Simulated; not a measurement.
# AuO2Re2, HSE06 with spin-orbit coupling: a self-consistent calculation at fixed positions

Program: an electronic-structure code (development build), plane waves with its own PAW datasets. The cell is a known structure type with other elements put in, at an estimated volume. It was generated, and needn't be a real material.

## Input

Lengths are in Å, energies in eV and positions fractional. Keys for the starting density, mixing and convergence are left out.

```yaml
crystal:
  lattice:
    - [0.0, 2.912932, 0.0]
    - [4.411212, 0.0, 0.0]
    - [2.205606, 1.456466, -4.792377]
  atoms:
    - { symbol: Au, position: [0.0, 0.0, 0.0] }
    - { symbol: O, position: [0.3627, 0.8627, 0.2746] }
    - { symbol: O, position: [0.6373, 0.1373, 0.7254] }
    - { symbol: Re, position: [0.35758, 0.35758, 0.28484] }
    - { symbol: Re, position: [0.64242, 0.64242, 0.71516] }
kpoints:
  mp_grid: { grid: [4, 3, 2], shift: [0, 0, 0] }
magnetization:
  noncollinear: true
  spin_orbit: true
scf:
  occupations: { method: fermi_dirac, width: 0.0173 }
hamiltonian:
  pseudopotentials: { kind: paw_fr }
  xc: hse06
basis:
  ecutwfc: 420
```

## Result

The hybrid ran on the mesh above. Its free energy and density were then corrected to a 6×5×4 mesh, by adding the change that a PBE run showed between the two meshes.

- Free energy: -36040.3992 eV per cell, -7208.0798 eV per atom (its zero depends on the PAW datasets)
- Valence electrons: 61
- k-points at the start of the run: 14
- Spin: spinor wavefunctions, with every site's spin moment under 0.01 μB

Electrons near each atom are the smooth valence density's integral over a sphere (radii in Å: Au 1.40, O 0.95, Re 1.40). The spheres may overlap, only waves up to 11 Å⁻¹ are summed, and the values aren't ionic charges.

| Atom | Electrons |
|---|---|
| Au 1 | 18.78 |
| O 2 | 5.82 |
| O 3 | 5.82 |
| Re 4 | 13.45 |
| Re 5 | 13.45 |

Long-wave Fourier components of the smooth valence density, as its integral over the cell times exp(-iG·r), in electrons:

| h k l | d, Å | Re | Im |
|---|---|---|---|
| 0 0 1 | 4.792 | 8.90 | 0.00 |
| 0 1 0 | 4.007 | 7.42 | 0.00 |
| 0 1 1 | 4.007 | 7.43 | 0.00 |
| 1 0 0 | 2.787 | -3.75 | 0.00 |
| 1 0 1 | 2.787 | -3.75 | 0.00 |
| 0 1 2 | 2.587 | 15.7 | 0.00 |
| 0 1 -1 | 2.587 | 15.7 | 0.00 |
| 1 1 1 | 2.431 | 14.4 | 0.00 |
| 1 -1 0 | 2.431 | 14.4 | 0.00 |
| 0 0 2 | 2.396 | -8.79 | 0.00 |
| 0 2 1 | 2.206 | 25.9 | 0.00 |
| 1 1 0 | 2.168 | 6.94 | 0.00 |
| 1 1 2 | 2.168 | 6.94 | 0.00 |
| 1 -1 1 | 2.168 | 6.94 | 0.00 |

A later search on this cell and these settings reached a lower state, so the state above isn't the ground state.
